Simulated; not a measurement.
# Na4Hg4, r2SCAN: a self-consistent calculation at fixed positions

Program: an electronic-structure code (development build), plane waves with its own PAW datasets. The cell is disordered. It was generated, and needn't be a real material.

## Input

Lengths are in Å, energies in eV and positions fractional. Keys for the starting density, mixing and convergence are left out.

```yaml
crystal:
  lattice:
    - [5.882795, 0.240002, -1.138514]
    - [0.756144, 6.244876, -0.214757]
    - [-0.653913, 1.15976, 5.937619]
  atoms:
    - { symbol: Na, position: [0.616218, 0.787958, 0.716555] }
    - { symbol: Na, position: [0.258759, 0.237761, 0.960393] }
    - { symbol: Hg, position: [0.188366, 0.12681, 0.444903] }
    - { symbol: Hg, position: [0.869266, 0.48957, 0.407279] }
    - { symbol: Hg, position: [0.492259, 0.393618, 0.532152] }
    - { symbol: Hg, position: [0.298101, 0.791267, 0.2282] }
    - { symbol: Na, position: [0.783643, 0.954866, 0.197358] }
    - { symbol: Na, position: [0.126915, 0.741127, 0.736784] }
kpoints:
  mp_grid: { grid: [3, 3, 3], shift: [0.0, 0.5, 0.0] }
magnetization:
  spin_polarized: false
scf:
  occupations: { method: gaussian, width: 0.0367 }
  lower_state_search: "off"
hamiltonian:
  pseudopotentials: { kind: paw }
  xc: r2scan
basis:
  ecutwfc: 500
```

## Result

- Free energy: -61265.7522 eV per cell, -7658.2190 eV per atom (its zero depends on the PAW datasets)
- Energy extrapolated to zero smearing: -61265.7501 eV per cell
- Valence electrons: 116
- k-points at the start of the run: 14
- Spin: not polarised

Electrons near each atom are the smooth valence density's integral over a sphere (radii in Å: Na 1.40, Hg 1.40). The spheres may overlap, only waves up to 11 Å⁻¹ are summed, and the values aren't ionic charges.

| Atom | Electrons |
|---|---|
| Na 1 | 8.29 |
| Na 2 | 8.25 |
| Hg 3 | 18.77 |
| Hg 4 | 18.67 |
| Hg 5 | 18.69 |
| Hg 6 | 18.68 |
| Na 7 | 8.29 |
| Na 8 | 8.34 |

Long-wave Fourier components of the smooth valence density, as the integral over the cell of the density times exp(-iG·r), in electrons:

| h k l | d, Å | Re | Im |
|---|---|---|---|
| 0 1 0 | 6.083 | -4.72 | 2.50 |
| 0 0 1 | 5.718 | -37.6 | -19.0 |
| 1 0 0 | 5.617 | -3.22 | -21.4 |
| 1 0 -1 | 4.837 | 5.53 | 5.90 |
| 0 1 1 | 4.657 | 20.7 | 7.93 |
| 1 1 0 | 4.657 | 0.03 | -16.8 |
| 1 1 -1 | 3.817 | 13.0 | 19.5 |
| 0 1 -1 | 3.804 | 15.3 | 19.9 |
| 1 -1 -1 | 3.757 | -9.50 | 7.62 |
| 1 -1 0 | 3.744 | 8.67 | -16.6 |
| 1 0 1 | 3.496 | -2.24 | -10.2 |
| 1 1 1 | 3.435 | -16.1 | 8.47 |
| 0 2 0 | 3.042 | -9.22 | 12.4 |
| 1 2 0 | 2.954 | -3.23 | 12.6 |

This state isn't known to be the ground state.
